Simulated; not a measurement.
# Ba2CaOsO6, PBE: a self-consistent calculation at fixed positions

Program: an electronic-structure code (development build), plane waves with its own PAW datasets. The cell is strained, with displaced atoms. It was generated, and needn't be a real material.

## Input

Lengths are in Å, energies in eV and positions fractional. Keys for the starting density, mixing and convergence are left out.

```yaml
crystal:
  lattice:
    - [-0.146174, 4.322035, 4.170171]
    - [4.140787, -0.04316, 4.067157]
    - [4.106283, 4.184517, -0.008656]
  atoms:
    - { symbol: Ba, position: [0.263694, 0.245699, 0.253984] }
    - { symbol: Ba, position: [0.744139, 0.756717, 0.74645] }
    - { symbol: Ca, position: [0.481408, 0.504391, 0.523373] }
    - { symbol: Os, position: [0.008884, 0.006775, 0.990491] }
    - { symbol: O, position: [0.773919, 0.227455, 0.235269] }
    - { symbol: O, position: [0.238531, 0.774205, 0.223228] }
    - { symbol: O, position: [0.234365, 0.755377, 0.773291] }
    - { symbol: O, position: [0.776503, 0.230703, 0.767492] }
    - { symbol: O, position: [0.243583, 0.227203, 0.751231] }
    - { symbol: O, position: [0.768902, 0.774026, 0.230956] }
kpoints:
  mp_grid: { grid: [4, 4, 4], shift: [0.0, 0.5, 0.5] }
magnetization:
  spin_polarized: false
scf:
  occupations: { method: fermi_dirac }
  lower_state_search: "off"
hamiltonian:
  pseudopotentials: { kind: paw }
  xc: pbe
basis:
  ecutwfc: 420
```

## Result

- Free energy: -28512.8069 eV per cell, -2851.2807 eV per atom (its zero depends on the PAW datasets)
- Energy extrapolated to zero smearing: -28512.6952 eV per cell
- Valence electrons: 82
- k-points at the start of the run: 32
- Spin: not polarised

Electrons near each atom are the smooth valence density's integral over a sphere (radii in Å: Ba 1.40, Ca 1.40, Os 1.40, O 0.95). The spheres may overlap, only waves up to 11 Å⁻¹ are summed, and the values aren't ionic charges.

| Atom | Electrons |
|---|---|
| Ba 1 | 7.36 |
| Ba 2 | 7.36 |
| Ca 3 | 8.92 |
| Os 4 | 15.63 |
| O 5 | 5.66 |
| O 6 | 5.66 |
| O 7 | 5.70 |
| O 8 | 5.67 |
| O 9 | 5.74 |
| O 10 | 5.67 |

Long-wave Fourier components of the smooth valence density, as its integral over the cell times exp(-iG·r), in electrons:

| h k l | d, Å | Re | Im |
|---|---|---|---|
| 1 0 0 | 4.994 | 7.51 | -1.68 |
| 0 1 0 | 4.832 | 9.09 | -0.25 |
| 0 0 1 | 4.785 | 7.86 | 1.84 |
| 1 1 1 | 4.769 | 9.20 | -0.05 |
| 1 0 1 | 4.271 | 18.5 | -0.08 |
| 0 1 1 | 4.193 | 18.2 | -0.53 |
| 1 1 0 | 4.121 | 18.3 | -0.06 |
| 1 -1 0 | 3.057 | 13.1 | 1.27 |
| 2 1 1 | 2.998 | 12.7 | -0.17 |
| 1 0 -1 | 2.978 | 12.3 | 0.47 |
| 0 1 -1 | 2.934 | 12.3 | 1.37 |
| 1 1 2 | 2.931 | 12.1 | -0.31 |
| 1 2 1 | 2.901 | 12.1 | -2.43 |
| 2 0 1 | 2.616 | 2.15 | -0.80 |

This state isn't known to be the ground state.
